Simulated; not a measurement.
# Ni2B6Pr2, a composed functional: a self-consistent calculation at fixed positions

Program: an electronic-structure code (development build), plane waves with its own PAW datasets. The cell is a known structure type with other elements put in, at an estimated volume. It was generated, and needn't be a real material.

## Input

Lengths are in Å, energies in eV and positions fractional. Keys for the starting density, mixing and convergence are left out.

```yaml
crystal:
  lattice:
    - [-3.60854562, 0.0, 0.0]
    - [0.0, -3.55185239, 0.0]
    - [0.0, 1.7759267, 9.42991308]
  atoms:
    - { symbol: Ni, position: [0.5, 0.6141, 0.2282] }
    - { symbol: B, position: [0.0, 0.5621, 0.1242] }
    - { symbol: Pr, position: [0.0, 0.1664, 0.3328] }
    - { symbol: B, position: [0.5, 0.0585, 0.117] }
    - { symbol: B, position: [0.5, 0.2855, 0.571] }
    - { symbol: Ni, position: [0.5, 0.3935, 0.787] }
    - { symbol: B, position: [0.5, 0.724, 0.448] }
    - { symbol: Pr, position: [0.0, 0.8275, 0.655] }
    - { symbol: B, position: [0.0, 0.4457, 0.8914] }
    - { symbol: B, position: [0.5, 0.9398, 0.8796] }
kpoints:
  mp_grid: { grid: [5, 5, 2], shift: [0.0, 0.0, 0.0] }
magnetization:
  spin_polarized: false
scf:
  occupations: { method: fermi_dirac }
  lower_state_search: standard
hamiltonian:
  pseudopotentials: { kind: paw }
  xc: { exchange: r2scan, correlation: pbesol }
basis:
  ecutwfc: 500
```

## Result

- Free energy: -26554.8177 eV per cell, -2655.4818 eV per atom (its zero depends on the PAW datasets)
- Energy extrapolated to zero smearing: -26554.6061 eV per cell
- Valence electrons: 80
- k-points at the start of the run: 18
- Spin: not polarised

Electrons near each atom are the smooth valence density's integral over a sphere (radii in Å: Ni 1.38, B 1.15, Pr 1.40). The spheres may overlap, only waves up to 11 Å⁻¹ are summed, and the values aren't ionic charges.

| Atom | Electrons |
|---|---|
| Ni 1 | 18.62 |
| B 2 | 2.61 |
| Pr 3 | 10.67 |
| B 4 | 2.54 |
| B 5 | 2.86 |
| Ni 6 | 18.65 |
| B 7 | 2.83 |
| Pr 8 | 10.64 |
| B 9 | 2.52 |
| B 10 | 2.66 |

Long-wave Fourier components of the smooth valence density, as its integral over the cell times exp(-iG·r), in electrons:

| h k l | d, Å | Re | Im |
|---|---|---|---|
| 0 0 1 | 9.430 | -3.04 | -0.64 |
| 0 0 2 | 4.715 | -33.4 | 1.78 |
| 1 0 0 | 3.608 | -19.0 | 0.00 |
| 0 1 0 | 3.490 | -16.6 | 0.81 |
| 0 1 -1 | 3.490 | -16.6 | -0.81 |
| 1 0 1 | 3.370 | -9.14 | -0.39 |
| 1 0 -1 | 3.370 | -9.14 | 0.39 |
| 0 0 3 | 3.143 | -7.29 | 3.90 |
| 0 1 1 | 3.092 | 3.49 | -1.67 |
| 0 1 -2 | 3.092 | 3.49 | 1.67 |
| 1 0 2 | 2.866 | 18.5 | -2.56 |
| 1 0 -2 | 2.866 | 18.5 | 2.56 |
| 0 1 2 | 2.586 | 26.6 | -2.15 |
| 0 1 -3 | 2.586 | 26.6 | 2.15 |

This state isn't known to be the ground state.
